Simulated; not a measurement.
# As2Mn2Yb, PBE: a self-consistent calculation at fixed positions

Program: an electronic-structure code (development build), plane waves with its own PAW datasets. The cell is strained, with displaced atoms. It was generated, and needn't be a real material.

## Input

Lengths are in Å, energies in eV and positions fractional. Keys for the starting density, mixing and convergence are left out.

```yaml
crystal:
  lattice:
    - [2.07957, 3.619596, -0.065674]
    - [-2.209296, 3.694494, 0.007962]
    - [-0.121344, -0.054907, 6.882957]
  atoms:
    - { symbol: As, position: [0.290726, 0.356934, 0.29138], spin: 0.0 }
    - { symbol: As, position: [0.680045, 0.636367, 0.748059], spin: 0.0 }
    - { symbol: Mn, position: [0.366014, 0.32555, 0.627573], spin: 4.5 }
    - { symbol: Mn, position: [0.678784, 0.622292, 0.384998], spin: -4.5 }
    - { symbol: Yb, position: [0.975791, 0.001063, 0.015086], spin: 1.0 }
kpoints:
  mp_grid: { grid: [5, 5, 3], shift: [0.5, 0.5, 0.5] }
magnetization:
  spin_polarized: true
scf:
  occupations: { method: fermi_dirac }
hamiltonian:
  pseudopotentials: { kind: paw }
  xc: pbe
basis:
  ecutwfc: 420
```

## Result

- Free energy: -31307.4222 eV per cell, -6261.4844 eV per atom (its zero depends on the PAW datasets)
- Energy extrapolated to zero smearing: -31307.3540 eV per cell
- Valence electrons: 84
- k-points at the start of the run: 38
- Spin: collinear
- Total spin moment of the cell: about 0.0 μB

Electrons near each atom are the smooth valence density's integral over a sphere (radii in Å: As 1.40, Mn 1.40, Yb 1.40). The spheres may overlap, only waves up to 11 Å⁻¹ are summed, and the values aren't ionic charges. The spin moments are the program's own, from other spheres that don't overlap.

| Atom | Electrons | Spin moment, μB |
|---|---|---|
| As 1 | 14.41 | 0.00 |
| As 2 | 14.26 | -0.01 |
| Mn 3 | 14.34 | 3.35 |
| Mn 4 | 14.34 | -3.36 |
| Yb 5 | 21.98 | -0.02 |

Long-wave Fourier components of the smooth valence density, as its integral over the cell times exp(-iG·r), in electrons:

| h k l | d, Å | Re | Im |
|---|---|---|---|
| 0 0 1 | 6.879 | -1.88 | -0.82 |
| 0 1 0 | 3.755 | -10.0 | -2.71 |
| 1 1 0 | 3.655 | -1.13 | 1.17 |
| 1 0 0 | 3.640 | -2.33 | 3.84 |
| 0 0 2 | 3.440 | -2.03 | 1.77 |
| 0 1 1 | 3.328 | 24.3 | 2.44 |
| 1 0 -1 | 3.270 | 33.3 | 9.08 |
| 0 1 -1 | 3.266 | 32.4 | 3.58 |
| 1 1 -1 | 3.250 | 19.8 | 1.36 |
| 1 1 1 | 3.205 | 27.7 | 0.80 |
| 1 0 1 | 3.168 | 18.9 | -2.16 |
| 0 1 2 | 2.565 | 13.6 | -7.56 |
| 1 0 -2 | 2.549 | 30.1 | 4.45 |
| 1 1 -2 | 2.526 | 8.32 | 7.57 |

This state isn't known to be the ground state.
